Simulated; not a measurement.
# Pb4O2F2Br2, PBE: a self-consistent calculation at fixed positions

Program: an electronic-structure code (development build), plane waves with its own PAW datasets. The cell is a known structure type with other elements put in, then strained and with its atoms displaced. It was generated, and needn't be a real material.

## Input

Lengths are in Å, energies in eV and positions fractional. Keys for the starting density, mixing and convergence are left out.

```yaml
crystal:
  lattice:
    - [-5.777724, 0.024439, -0.070651]
    - [0.024439, -5.713143, 0.021225]
    - [0.065224, 2.833306, 6.238107]
  atoms:
    - { symbol: Pb, position: [0.774186, 0.921998, 0.331094] }
    - { symbol: Pb, position: [0.217083, 0.401326, 0.278362] }
    - { symbol: Pb, position: [0.781074, 0.561699, 0.697915] }
    - { symbol: Pb, position: [0.235874, 0.090706, 0.689656] }
    - { symbol: O, position: [0.003648, 0.250411, 0.507671] }
    - { symbol: O, position: [0.97608, 0.759623, 0.477047] }
    - { symbol: F, position: [0.511251, 0.287198, 0.516277] }
    - { symbol: F, position: [0.481493, 0.760068, 0.490856] }
    - { symbol: Br, position: [0.798148, 0.202611, 0.032895] }
    - { symbol: Br, position: [0.185281, 0.737744, 0.988315] }
kpoints:
  mp_grid: { grid: [3, 4, 3], shift: [0.0, 0.5, 0.5] }
magnetization:
  spin_polarized: false
scf:
  occupations: { method: fermi_dirac }
  lower_state_search: "off"
hamiltonian:
  pseudopotentials: { kind: paw }
  xc: pbe
basis:
  ecutwfc: 420
```

## Result

- Free energy: -55946.1268 eV per cell, -5594.6127 eV per atom (its zero depends on the PAW datasets)
- Energy extrapolated to zero smearing: -55946.1268 eV per cell
- Valence electrons: 96
- k-points at the start of the run: 18
- Spin: not polarised

Electrons near each atom are the smooth valence density's integral over a sphere (radii in Å: Pb 1.40, O 0.95, F 0.96, Br 1.40). The spheres may overlap, only waves up to 11 Å⁻¹ are summed, and the values aren't ionic charges.

| Atom | Electrons |
|---|---|
| Pb 1 | 12.21 |
| Pb 2 | 11.85 |
| Pb 3 | 12.00 |
| Pb 4 | 11.92 |
| O 5 | 5.71 |
| O 6 | 5.71 |
| F 7 | 6.73 |
| F 8 | 6.70 |
| Br 9 | 6.12 |
| Br 10 | 6.11 |

Long-wave Fourier components of the smooth valence density, as its integral over the cell times exp(-iG·r), in electrons:

| h k l | d, Å | Re | Im |
|---|---|---|---|
| 0 0 1 | 6.247 | -28.9 | -0.83 |
| 1 0 0 | 5.776 | 9.15 | 0.64 |
| 0 1 0 | 5.210 | 0.23 | -2.47 |
| 0 1 -1 | 5.181 | -1.83 | 0.96 |
| 1 0 -1 | 4.294 | 2.72 | -1.25 |
| 1 0 1 | 4.190 | 3.32 | -4.29 |
| 1 -1 0 | 3.904 | 10.5 | 0.67 |
| 1 1 -1 | 3.862 | -16.5 | 2.18 |
| 1 -1 1 | 3.852 | 16.4 | 0.23 |
| 1 1 0 | 3.835 | -9.94 | 0.70 |
| 0 1 1 | 3.377 | -0.32 | -1.39 |
| 0 1 -2 | 3.354 | 11.6 | -0.10 |
| 0 0 2 | 3.124 | 2.64 | -1.11 |
| 1 -1 -1 | 2.947 | -35.0 | 1.75 |

This state isn't known to be the ground state.
